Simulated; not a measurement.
# Cu2S2Sn2, a composed functional: a self-consistent calculation at fixed positions

Program: an electronic-structure code (development build), plane waves with its own PAW datasets. The cell is a known structure type with other elements put in, at an estimated volume. It was generated, and needn't be a real material.

## Input

Lengths are in Å, energies in eV and positions fractional. Keys for the starting density, mixing and convergence are left out.

```yaml
crystal:
  lattice:
    - [3.73984155, 0.0, 0.0]
    - [0.0, 3.73984155, 0.0]
    - [0.0, 0.0, 8.27076284]
  atoms:
    - { symbol: Cu, position: [0.0, 0.5, 0.276], spin: 1.0 }
    - { symbol: Cu, position: [0.5, 0.0, 0.724], spin: 1.0 }
    - { symbol: S, position: [0.0, 0.5, 0.622], spin: 0.0 }
    - { symbol: S, position: [0.5, 0.0, 0.378], spin: 0.0 }
    - { symbol: Sn, position: [0.0, 0.0, 0.0], spin: 0.0 }
    - { symbol: Sn, position: [0.5, 0.5, 0.0], spin: 0.0 }
kpoints:
  mp_grid: { grid: [5, 5, 2], shift: [0, 0, 0] }
magnetization:
  spin_polarized: true
scf:
  occupations: { method: fermi_dirac }
hamiltonian:
  pseudopotentials: { kind: paw }
  xc: { exchange: pbesol, correlation: pbesol, exx: { coeff: 0.234 } }
basis:
  ecutwfc: 420
```

## Result

- Free energy: -26916.5272 eV per cell, -4486.0879 eV per atom (its zero depends on the PAW datasets)
- Energy extrapolated to zero smearing: -26916.5061 eV per cell
- Valence electrons: 78
- k-points at the start of the run: 12
- Spin: collinear
- Total spin moment of the cell: about 1.2 μB

Electrons near each atom are the smooth valence density's integral over a sphere (radii in Å: Cu 1.40, S 1.32, Sn 1.40). The spheres may overlap, only waves up to 11 Å⁻¹ are summed, and the values aren't ionic charges. The spin moments are the program's own, from other spheres that don't overlap.

| Atom | Electrons | Spin moment, μB |
|---|---|---|
| Cu 1 | 18.21 | 0.05 |
| Cu 2 | 18.21 | 0.05 |
| S 3 | 4.99 | 0.42 |
| S 4 | 4.99 | 0.42 |
| Sn 5 | 12.53 | 0.04 |
| Sn 6 | 12.53 | 0.04 |

Long-wave Fourier components of the smooth valence density, as its integral over the cell times exp(-iG·r), in electrons:

| h k l | d, Å | Re | Im |
|---|---|---|---|
| 0 0 1 | 8.271 | 11.8 | 0.00 |
| 0 0 2 | 4.135 | -10.3 | 0.00 |
| 0 1 1 | 3.408 | 0.00 | 25.9 |
| 0 1 -1 | 3.408 | 0.00 | -25.9 |
| 1 0 1 | 3.408 | 0.00 | -25.9 |
| 1 0 -1 | 3.408 | 0.00 | 25.9 |
| 0 1 2 | 2.774 | 0.00 | -4.54 |
| 0 1 -2 | 2.774 | 0.00 | 4.54 |
| 1 0 2 | 2.774 | 0.00 | 4.54 |
| 1 0 -2 | 2.774 | 0.00 | -4.54 |
| 0 0 3 | 2.757 | 31.2 | 0.00 |
| 1 1 0 | 2.644 | -17.0 | 0.00 |
| 1 -1 0 | 2.644 | -17.0 | 0.00 |
| 1 1 1 | 2.519 | 20.4 | 0.00 |

This state isn't known to be the ground state.
